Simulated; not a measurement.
# Dy4As4Se4, r2SCAN +U: a self-consistent calculation at fixed positions

Program: an electronic-structure code (development build), plane waves with its own PAW datasets. The cell is a known structure type with other elements put in, at an estimated volume. It was generated, and needn't be a real material.

## Input

Lengths are in Å, energies in eV and positions fractional. Keys for the starting density, mixing and convergence are left out.

```yaml
crystal:
  lattice:
    - [7.242174, 0.0, 0.0]
    - [0.0, 3.888788, 0.0]
    - [0.0, 0.0, 9.497122]
  atoms:
    - { symbol: Dy, position: [0.22995, 0.25, 0.34109] }
    - { symbol: Dy, position: [0.27005, 0.75, 0.84109] }
    - { symbol: Dy, position: [0.72995, 0.25, 0.15891] }
    - { symbol: Dy, position: [0.77005, 0.75, 0.65891] }
    - { symbol: As, position: [0.09664, 0.25, 0.03949] }
    - { symbol: As, position: [0.40336, 0.75, 0.53949] }
    - { symbol: As, position: [0.59664, 0.25, 0.46051] }
    - { symbol: As, position: [0.90336, 0.75, 0.96051] }
    - { symbol: Se, position: [0.08512, 0.25, 0.64832] }
    - { symbol: Se, position: [0.41488, 0.75, 0.14832] }
    - { symbol: Se, position: [0.58512, 0.25, 0.85168] }
    - { symbol: Se, position: [0.91488, 0.75, 0.35168] }
kpoints:
  mp_grid: { grid: [3, 5, 2], shift: [0.0, 0.0, 0.0] }
magnetization:
  spin_polarized: false
scf:
  occupations: { method: fermi_dirac, width: 0.0223 }
hamiltonian:
  pseudopotentials: { kind: paw }
  xc: r2scan
  hubbard:
    projectors: all-electron-ortho-atomic
    sites: [{ species: Dy, l: f, u_eff: 7.31 }]
basis:
  ecutwfc: 500
```

## Result

- Free energy: -83833.7384 eV per cell, -6986.1449 eV per atom (its zero depends on the PAW datasets)
- Energy extrapolated to zero smearing: -83833.7294 eV per cell
- Valence electrons: 204
- k-points at the start of the run: 12
- Spin: not polarised

Electrons near each atom are the smooth valence density's integral over a sphere (radii in Å: Dy 1.40, As 1.40, Se 1.40). The spheres may overlap, only waves up to 11 Å⁻¹ are summed, and the values aren't ionic charges.

| Atom | Electrons |
|---|---|
| Dy 1 | 17.91 |
| Dy 2 | 17.91 |
| Dy 3 | 17.91 |
| Dy 4 | 17.91 |
| As 5 | 14.14 |
| As 6 | 14.14 |
| As 7 | 14.14 |
| As 8 | 14.14 |
| Se 9 | 15.08 |
| Se 10 | 15.08 |
| Se 11 | 15.08 |
| Se 12 | 15.08 |

Eigenvalues of the Hubbard occupation matrices (for one spin):

- Dy 1 4f: 0.00 0.00 0.83 1.00 1.00 1.00 1.00
- Dy 2 4f: 0.00 0.00 0.83 1.00 1.00 1.00 1.00
- Dy 3 4f: 0.00 0.00 0.83 1.00 1.00 1.00 1.00
- Dy 4 4f: 0.00 0.00 0.83 1.00 1.00 1.00 1.00

Long-wave Fourier components of the smooth valence density, as its integral over the cell times exp(-iG·r), in electrons:

| h k l | d, Å | Re | Im |
|---|---|---|---|
| 1 0 1 | 5.759 | 8.09 | 0.00 |
| 1 0 -1 | 5.759 | 8.09 | 0.00 |
| 0 0 2 | 4.749 | 1.63 | 0.00 |
| 1 0 2 | 3.971 | 16.6 | 0.00 |
| 1 0 -2 | 3.971 | -16.6 | 0.00 |
| 2 0 0 | 3.621 | -16.1 | 0.00 |
| 0 1 1 | 3.599 | -19.7 | 0.00 |
| 0 1 -1 | 3.599 | 19.7 | 0.00 |
| 2 0 1 | 3.384 | 11.9 | 0.00 |
| 2 0 -1 | 3.384 | -11.9 | 0.00 |
| 1 1 1 | 3.223 | 19.1 | 0.00 |
| 1 1 -1 | 3.223 | 19.1 | 0.00 |
| 1 -1 1 | 3.223 | -19.1 | 0.00 |
| 1 -1 -1 | 3.223 | -19.1 | 0.00 |

This state isn't known to be the ground state.
